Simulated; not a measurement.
# Li4Mn4O12, PBE +U: a self-consistent calculation at fixed positions

Program: an electronic-structure code (development build), plane waves with its own PAW datasets. The cell is a known structure type with other elements put in, at an estimated volume. It was generated, and needn't be a real material.

## Input

Lengths are in Å, energies in eV and positions fractional. Keys for the starting density, mixing and convergence are left out.

```yaml
crystal:
  lattice:
    - [0.0, 9.02134727, 0.0]
    - [-2.60423951, 1.50356057, 4.58505166]
    - [2.60423951, 1.50356057, 4.58505166]
  atoms:
    - { symbol: Li, position: [0.35575, 0.93275, 0.93275] }
    - { symbol: Li, position: [0.85575, 0.43275, 0.43275] }
    - { symbol: Li, position: [0.10575, 0.68275, 0.68275] }
    - { symbol: Li, position: [0.60575, 0.18275, 0.18275] }
    - { symbol: Mn, position: [0.49365, 0.51905, 0.51905] }
    - { symbol: Mn, position: [0.99365, 0.01905, 0.01905] }
    - { symbol: Mn, position: [0.24365, 0.26905, 0.26905] }
    - { symbol: Mn, position: [0.74365, 0.76905, 0.76905] }
    - { symbol: O, position: [0.1264, 0.2357, 0.0142] }
    - { symbol: O, position: [0.6264, 0.7357, 0.5142] }
    - { symbol: O, position: [0.31895, 0.82165, 0.42825] }
    - { symbol: O, position: [0.81895, 0.32165, 0.92825] }
    - { symbol: O, position: [0.4297, 0.3175, 0.9324] }
    - { symbol: O, position: [0.9297, 0.8175, 0.4324] }
    - { symbol: O, position: [0.1797, 0.6824, 0.0675] }
    - { symbol: O, position: [0.6797, 0.1824, 0.5675] }
    - { symbol: O, position: [0.3764, 0.2642, 0.4857] }
    - { symbol: O, position: [0.8764, 0.7642, 0.9857] }
    - { symbol: O, position: [0.06895, 0.17825, 0.57165] }
    - { symbol: O, position: [0.56895, 0.67825, 0.07165] }
kpoints:
  mp_grid: { grid: [2, 4, 4], shift: [0.0, 0.5, 0.5] }
magnetization:
  spin_polarized: true
scf:
  occupations: { method: fermi_dirac }
hamiltonian:
  pseudopotentials: { kind: paw }
  xc: pbe
  hubbard:
    projectors: all-electron-ortho-atomic
    sites: [{ species: Mn, l: d, u_eff: 2.19 }]
basis:
  ecutwfc: 420
```

## Result

- Free energy: -23215.8917 eV per cell, -1160.7946 eV per atom (its zero depends on the PAW datasets)
- Energy extrapolated to zero smearing: -23215.6933 eV per cell
- Valence electrons: 144
- k-points at the start of the run: 12
- Spin: collinear
- Total spin moment of the cell: about 8.0 μB

Electrons near each atom are the smooth valence density's integral over a sphere (radii in Å: Li 1.40, Mn 1.40, O 0.95). The spheres may overlap, only waves up to 11 Å⁻¹ are summed, and the values aren't ionic charges. The spin moments are the program's own, from other spheres that don't overlap.

| Atom | Electrons | Spin moment, μB |
|---|---|---|
| Li 1 | 2.95 | 0.00 |
| Li 2 | 2.95 | 0.00 |
| Li 3 | 2.95 | 0.00 |
| Li 4 | 2.95 | 0.00 |
| Mn 5 | 15.09 | 2.68 |
| Mn 6 | 15.09 | 2.68 |
| Mn 7 | 15.09 | 2.68 |
| Mn 8 | 15.09 | 2.68 |
| O 9 | 5.55 | -0.33 |
| O 10 | 5.55 | -0.33 |
| O 11 | 5.55 | -0.33 |
| O 12 | 5.55 | -0.33 |
| O 13 | 5.55 | -0.33 |
| O 14 | 5.55 | -0.33 |
| O 15 | 5.55 | -0.33 |
| O 16 | 5.55 | -0.33 |
| O 17 | 5.55 | -0.33 |
| O 18 | 5.55 | -0.33 |
| O 19 | 5.55 | -0.33 |
| O 20 | 5.55 | -0.33 |

Long-wave Fourier components of the smooth valence density, as its integral over the cell times exp(-iG·r), in electrons:

| h k l | d, Å | Re | Im |
|---|---|---|---|
| 2 1 1 | 3.772 | 48.2 | -2.79 |
| 1 0 -1 | 3.772 | 48.2 | 2.79 |
| 1 -1 0 | 3.772 | 48.2 | 2.79 |
| 1 1 2 | 2.735 | 31.4 | -17.5 |
| 1 2 1 | 2.735 | 31.4 | -17.5 |
| 2 -1 -1 | 2.735 | 31.4 | 17.5 |
| 0 1 -1 | 2.604 | 22.2 | 0.00 |
| 3 0 1 | 2.604 | 22.2 | 0.00 |
| 3 1 0 | 2.604 | 22.2 | 0.00 |
| 0 2 2 | 2.292 | -13.3 | -9.30 |
| 3 1 2 | 2.264 | -31.5 | -0.03 |
| 3 2 1 | 2.264 | 31.5 | 0.03 |
| 0 0 2 | 2.264 | 31.5 | 0.03 |
| 0 2 0 | 2.264 | -31.5 | -0.03 |

This state isn't known to be the ground state.
